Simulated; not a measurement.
# I2Ge2Li4S8, PBE: a self-consistent calculation at fixed positions

Program: an electronic-structure code (development build), plane waves with its own PAW datasets. The cell is a known structure type with other elements put in, at an estimated volume. It was generated, and needn't be a real material.

## Input

Lengths are in Å, energies in eV and positions fractional. Keys for the starting density, mixing and convergence are left out.

```yaml
crystal:
  lattice:
    - [8.087068, 0.0, 0.0]
    - [0.0, 7.159356, 0.0]
    - [0.0, 0.0, 6.656619]
  atoms:
    - { symbol: I, position: [0.0, 0.85255, 0.37172] }
    - { symbol: I, position: [0.5, 0.14745, 0.87172] }
    - { symbol: Ge, position: [0.5, 0.82613, 0.37507] }
    - { symbol: Ge, position: [0.0, 0.17387, 0.87507] }
    - { symbol: Li, position: [0.7546, 0.6689, 0.877] }
    - { symbol: Li, position: [0.7454, 0.3311, 0.377] }
    - { symbol: Li, position: [0.2454, 0.6689, 0.877] }
    - { symbol: Li, position: [0.2546, 0.3311, 0.377] }
    - { symbol: S, position: [0.0, 0.86589, 0.77174] }
    - { symbol: S, position: [0.5, 0.13411, 0.27174] }
    - { symbol: S, position: [0.72929, 0.66872, 0.25376] }
    - { symbol: S, position: [0.77071, 0.33128, 0.75376] }
    - { symbol: S, position: [0.27071, 0.66872, 0.25376] }
    - { symbol: S, position: [0.22929, 0.33128, 0.75376] }
    - { symbol: S, position: [0.5, 0.80719, 0.72108] }
    - { symbol: S, position: [0.0, 0.19281, 0.22108] }
kpoints:
  mp_grid: { grid: [3, 3, 3], shift: [0.5, 0.5, 0.5] }
magnetization:
  spin_polarized: false
scf:
  occupations: { method: fermi_dirac, width: 0.0591 }
  lower_state_search: "off"
hamiltonian:
  pseudopotentials: { kind: paw }
  xc: pbe
basis:
  ecutwfc: 420
```

## Result

- Free energy: -31654.9371 eV per cell, -1978.4336 eV per atom (its zero depends on the PAW datasets)
- Energy extrapolated to zero smearing: -31654.8556 eV per cell
- Valence electrons: 122
- k-points at the start of the run: 8
- Spin: not polarised

Electrons near each atom are the smooth valence density's integral over a sphere (radii in Å: I 1.40, Ge 1.40, Li 1.40, S 1.32). The spheres may overlap, only waves up to 11 Å⁻¹ are summed, and the values aren't ionic charges.

| Atom | Electrons |
|---|---|
| I 1 | 14.99 |
| I 2 | 14.99 |
| Ge 3 | 13.07 |
| Ge 4 | 13.07 |
| Li 5 | 2.66 |
| Li 6 | 2.66 |
| Li 7 | 2.66 |
| Li 8 | 2.66 |
| S 9 | 5.30 |
| S 10 | 5.30 |
| S 11 | 5.27 |
| S 12 | 5.27 |
| S 13 | 5.27 |
| S 14 | 5.27 |
| S 15 | 5.30 |
| S 16 | 5.30 |

Long-wave Fourier components of the smooth valence density, as its integral over the cell times exp(-iG·r), in electrons:

| h k l | d, Å | Re | Im |
|---|---|---|---|
| 0 1 0 | 7.159 | 25.3 | 0.00 |
| 1 1 0 | 5.361 | 0.00 | -2.66 |
| 1 -1 0 | 5.361 | 0.00 | 2.66 |
| 1 0 1 | 5.139 | 0.94 | -0.41 |
| 1 0 -1 | 5.139 | 0.94 | 0.41 |
| 0 1 1 | 4.875 | 25.3 | -24.8 |
| 0 1 -1 | 4.875 | -25.3 | -24.8 |
| 1 1 1 | 4.175 | -2.02 | -2.25 |
| 1 1 -1 | 4.175 | -2.02 | 2.25 |
| 1 -1 1 | 4.175 | -2.02 | -2.25 |
| 1 -1 -1 | 4.175 | -2.02 | 2.25 |
| 2 0 0 | 4.043 | 38.5 | 0.00 |
| 0 2 0 | 3.580 | -35.6 | 0.00 |
| 2 1 0 | 3.521 | 40.0 | 0.00 |

This state isn't known to be the ground state.
